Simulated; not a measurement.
# Ba3In2O6, a composed functional: a self-consistent calculation at fixed positions

Program: an electronic-structure code (development build), plane waves with its own PAW datasets. The cell is a known structure type with other elements put in, at an estimated volume, with no exact symmetry. It was generated, and needn't be a real material.

## Input

Lengths are in Å, energies in eV and positions fractional. Keys for the starting density, mixing and convergence are left out.

```yaml
crystal:
  lattice:
    - [0.00137523, 4.16899558, -0.01362552]
    - [4.15795308, 0.00137523, -0.00686131]
    - [2.09744857, 2.12050357, -10.79598697]
  atoms:
    - { symbol: Ba, position: [0.488522, 0.494541, 0.004751] }
    - { symbol: Ba, position: [0.262032, 0.28534, 0.356409] }
    - { symbol: Ba, position: [0.636905, 0.690244, 0.636642] }
    - { symbol: In, position: [0.08056, 0.121049, 0.80854] }
    - { symbol: In, position: [0.922645, 0.893274, 0.197361] }
    - { symbol: O, position: [0.624758, 0.027353, 0.810571] }
    - { symbol: O, position: [0.039101, 0.543047, 0.836269] }
    - { symbol: O, position: [0.488425, 0.855839, 0.173364] }
    - { symbol: O, position: [0.929934, 0.389275, 0.17061] }
    - { symbol: O, position: [0.226857, 0.21204, 0.599788] }
    - { symbol: O, position: [0.857774, 0.822159, 0.4033] }
kpoints:
  mp_grid: { grid: [5, 5, 2], shift: [0.0, 0.5, 0.5] }
magnetization:
  spin_polarized: false
scf:
  occupations: { method: fermi_dirac }
  lower_state_search: "off"
hamiltonian:
  pseudopotentials: { kind: paw }
  xc: { exchange: slater, correlation: lyp }
basis:
  ecutwfc: 420
```

## Result

- Free energy: -31223.9634 eV per cell, -2838.5421 eV per atom (its zero depends on the PAW datasets)
- Energy extrapolated to zero smearing: -31223.9551 eV per cell
- Valence electrons: 92
- k-points at the start of the run: 25
- Spin: not polarised

Electrons near each atom are the smooth valence density's integral over a sphere (radii in Å: Ba 1.40, In 1.40, O 0.95). The spheres may overlap, only waves up to 11 Å⁻¹ are summed, and the values aren't ionic charges.

| Atom | Electrons |
|---|---|
| Ba 1 | 7.41 |
| Ba 2 | 7.43 |
| Ba 3 | 7.39 |
| In 4 | 12.13 |
| In 5 | 12.00 |
| O 6 | 5.64 |
| O 7 | 5.68 |
| O 8 | 5.66 |
| O 9 | 5.64 |
| O 10 | 5.50 |
| O 11 | 5.54 |

Long-wave Fourier components of the smooth valence density, as its integral over the cell times exp(-iG·r), in electrons:

| h k l | d, Å | Re | Im |
|---|---|---|---|
| 0 0 1 | 10.786 | 6.98 | -0.42 |
| 0 0 2 | 5.393 | -21.2 | -0.49 |
| 1 0 1 | 4.098 | 6.09 | 0.10 |
| 1 0 0 | 4.088 | 11.9 | 1.31 |
| 0 1 1 | 4.085 | 6.86 | -0.13 |
| 0 1 0 | 4.080 | 8.22 | -0.21 |
| 1 0 2 | 3.617 | -8.74 | 4.78 |
| 0 1 2 | 3.605 | -7.08 | 1.75 |
| 1 0 -1 | 3.596 | -5.29 | 4.51 |
| 0 0 3 | 3.595 | -19.0 | 0.12 |
| 0 1 -1 | 3.594 | -11.9 | 0.70 |
| 1 0 3 | 3.008 | -14.6 | -5.59 |
| 0 1 3 | 2.999 | -13.6 | -3.39 |
| 0 1 -2 | 2.989 | -16.2 | -1.52 |

This state isn't known to be the ground state.
